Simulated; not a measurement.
# Cu3NbS4, r2SCAN +U: a self-consistent calculation at fixed positions

Program: an electronic-structure code (development build), plane waves with its own PAW datasets. The cell matches entry 2206580 of the Crystallography Open Database, at 0.976 times its volume per atom.

## Input

Lengths are in Å, energies in eV and positions fractional. Keys for the starting density, mixing and convergence are left out.

```yaml
crystal:
  lattice:
    - [5.45502637, 0.0, 0.0]
    - [0.0, 5.45502637, 0.0]
    - [0.0, 0.0, 5.45502637]
  atoms:
    - { symbol: Cu, position: [0.5, 0.0, 0.0] }
    - { symbol: Cu, position: [0.0, 0.5, 0.0] }
    - { symbol: Cu, position: [0.0, 0.0, 0.5] }
    - { symbol: Nb, position: [0.0, 0.0, 0.0] }
    - { symbol: S, position: [0.2426, 0.2426, 0.2426] }
    - { symbol: S, position: [0.2426, 0.7574, 0.7574] }
    - { symbol: S, position: [0.7574, 0.7574, 0.2426] }
    - { symbol: S, position: [0.7574, 0.2426, 0.7574] }
kpoints:
  mp_grid: { grid: [4, 4, 4], shift: [0.0, 0.0, 0.0] }
magnetization:
  spin_polarized: true
scf:
  occupations: { method: fermi_dirac, width: 0.1406 }
hamiltonian:
  pseudopotentials: { kind: paw }
  xc: r2scan
  hubbard:
    projectors: atomic
    sites:
      - { species: Cu, l: d, u_eff: 5.38 }
      - { species: Nb, l: d, u_eff: 0.55 }
basis:
  ecutwfc: 500
```

## Result

- Free energy: -28084.4744 eV per cell, -3510.5593 eV per atom (its zero depends on the PAW datasets)
- Energy extrapolated to zero smearing: -28084.4742 eV per cell
- Valence electrons: 94
- k-points at the start of the run: 10
- Spin: collinear, with every site's spin moment under 0.01 μB

Electrons near each atom are the smooth valence density's integral over a sphere (radii in Å: Cu 1.40, Nb 1.40, S 1.32). The spheres may overlap, only waves up to 11 Å⁻¹ are summed, and the values aren't ionic charges.

| Atom | Electrons |
|---|---|
| Cu 1 | 18.89 |
| Cu 2 | 18.89 |
| Cu 3 | 18.89 |
| Nb 4 | 11.83 |
| S 5 | 5.49 |
| S 6 | 5.49 |
| S 7 | 5.49 |
| S 8 | 5.49 |

Long-wave Fourier components of the smooth valence density, as its integral over the cell times exp(-iG·r), in electrons:

| h k l | d, Å | Re | Im |
|---|---|---|---|
| 0 0 1 | 5.455 | 28.5 | 0.00 |
| 0 1 0 | 5.455 | 28.5 | 0.00 |
| 1 0 0 | 5.455 | 28.5 | 0.00 |
| 0 1 1 | 3.857 | -7.49 | 0.00 |
| 0 1 -1 | 3.857 | -7.49 | 0.00 |
| 1 0 1 | 3.857 | -7.49 | 0.00 |
| 1 0 -1 | 3.857 | -7.49 | 0.00 |
| 1 1 0 | 3.857 | -7.49 | 0.00 |
| 1 -1 0 | 3.857 | -7.49 | 0.00 |
| 1 1 1 | 3.150 | -37.6 | 11.3 |
| 1 1 -1 | 3.150 | -37.6 | -11.3 |
| 1 -1 1 | 3.150 | -37.6 | -11.3 |
| 1 -1 -1 | 3.150 | -37.6 | 11.3 |
| 0 0 2 | 2.728 | 39.3 | 0.00 |

This state isn't known to be the ground state.
